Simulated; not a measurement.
# Al2Ni2, PBE: a self-consistent calculation at fixed positions

Program: an electronic-structure code (development build), plane waves with its own PAW datasets. The cell is strained, with displaced atoms. It was generated, and needn't be a real material.

## Input

Lengths are in Å, energies in eV and positions fractional. Keys for the starting density, mixing and convergence are left out.

```yaml
crystal:
  lattice:
    - [2.861733, -0.028301, -2.84712]
    - [-0.025746, 2.853553, 0.002555]
    - [2.820848, -0.023192, 2.806235]
  atoms:
    - { symbol: Al, position: [0.99312, 0.969327, 0.013278] }
    - { symbol: Al, position: [0.488748, 0.963684, 0.549636] }
    - { symbol: Ni, position: [0.034454, 0.518082, 0.605829] }
    - { symbol: Ni, position: [0.534347, 0.494189, 0.999482] }
kpoints:
  mp_grid: { grid: [5, 6, 5], shift: [0.5, 0.5, 0.5] }
magnetization:
  spin_polarized: false
scf:
  occupations: { method: fermi_dirac }
  lower_state_search: "off"
hamiltonian:
  pseudopotentials: { kind: paw }
  xc: pbe
basis:
  ecutwfc: 420
```

## Result

- Free energy: -12755.8391 eV per cell, -3188.9598 eV per atom (its zero depends on the PAW datasets)
- Energy extrapolated to zero smearing: -12755.8222 eV per cell
- Valence electrons: 42
- k-points at the start of the run: 75
- Spin: not polarised

Electrons near each atom are the smooth valence density's integral over a sphere (radii in Å: Al 1.40, Ni 1.38). The spheres may overlap, only waves up to 11 Å⁻¹ are summed, and the values aren't ionic charges.

| Atom | Electrons |
|---|---|
| Al 1 | 2.97 |
| Al 2 | 2.78 |
| Ni 3 | 18.30 |
| Ni 4 | 18.21 |

Long-wave Fourier components of the smooth valence density, as its integral over the cell times exp(-iG·r), in electrons:

| h k l | d, Å | Re | Im |
|---|---|---|---|
| 1 0 0 | 4.036 | 0.01 | -0.05 |
| 0 0 1 | 3.979 | 3.34 | 9.83 |
| 0 1 0 | 2.853 | -25.7 | 1.27 |
| 1 0 1 | 2.841 | -20.6 | 13.0 |
| 1 0 -1 | 2.826 | -24.1 | -2.63 |
| 1 -1 0 | 2.345 | -0.33 | -1.75 |
| 0 1 -1 | 2.331 | -1.71 | 5.76 |
| 1 1 0 | 2.315 | 0.45 | 1.72 |
| 0 1 1 | 2.306 | -3.40 | -8.66 |
| 1 -1 1 | 2.031 | 17.6 | -9.87 |
| 2 0 0 | 2.018 | 18.8 | -8.84 |
| 1 -1 -1 | 2.010 | 18.7 | 2.92 |
| 1 1 -1 | 2.006 | 19.9 | 1.42 |
| 1 1 1 | 1.995 | 15.6 | -10.5 |

This state isn't known to be the ground state.
